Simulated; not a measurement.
# Be2F, a composed functional: a self-consistent calculation at fixed positions

Program: an electronic-structure code (development build), plane waves with its own PAW datasets. The cell is a known structure type with other elements put in, then strained and with its atoms displaced. It was generated, and needn't be a real material.

## Input

Lengths are in Å, energies in eV and positions fractional. Keys for the starting density, mixing and convergence are left out.

```yaml
crystal:
  lattice:
    - [-0.007062, 2.530134, 2.509053]
    - [2.461033, -0.014279, 2.516271]
    - [2.443261, 2.51958, 0.003492]
  atoms:
    - { symbol: Be, position: [0.296429, 0.262889, 0.336321] }
    - { symbol: Be, position: [0.738852, 0.768192, 0.642047] }
    - { symbol: F, position: [0.000179, 0.083299, 0.974612] }
kpoints:
  mp_grid: { grid: [6, 6, 6], shift: [0.0, 0.0, 0.0] }
magnetization:
  spin_polarized: false
scf:
  occupations: { method: tetrahedron }
  lower_state_search: "off"
hamiltonian:
  pseudopotentials: { kind: paw }
  xc: { exchange: { rpw86: 0.3, b88: 0.7 }, correlation: pbesol }
basis:
  ecutwfc: 420
```

## Result

- Free energy: -996.5394 eV per cell, -332.1798 eV per atom (its zero depends on the PAW datasets)
- Valence electrons: 11
- k-points at the start of the run: 112
- Spin: not polarised

Electrons near each atom are the smooth valence density's integral over a sphere (radii in Å: Be 1.31, F 0.96). The spheres may overlap, only waves up to 11 Å⁻¹ are summed, and the values aren't ionic charges.

| Atom | Electrons |
|---|---|
| Be 1 | 1.92 |
| Be 2 | 1.82 |
| F 3 | 6.70 |

Long-wave Fourier components of the smooth valence density, as its integral over the cell times exp(-iG·r), in electrons:

| h k l | d, Å | Re | Im |
|---|---|---|---|
| 0 1 0 | 2.901 | 4.51 | -2.58 |
| 1 0 0 | 2.889 | 5.00 | -0.01 |
| 1 1 1 | 2.879 | 5.58 | -1.93 |
| 0 0 1 | 2.873 | 4.48 | 0.75 |
| 1 0 1 | 2.532 | 4.64 | 0.76 |
| 1 1 0 | 2.511 | 3.74 | -2.35 |
| 0 1 1 | 2.456 | 4.24 | -1.70 |
| 0 1 -1 | 1.784 | 2.61 | -2.23 |
| 2 1 1 | 1.782 | 3.13 | -1.22 |
| 1 -1 0 | 1.772 | 2.80 | 1.74 |
| 1 2 1 | 1.759 | 2.06 | -2.60 |
| 1 1 2 | 1.754 | 3.18 | -0.69 |
| 1 0 -1 | 1.752 | 3.32 | -0.53 |
| 1 -1 1 | 1.527 | 2.25 | 1.73 |

This state isn't known to be the ground state.
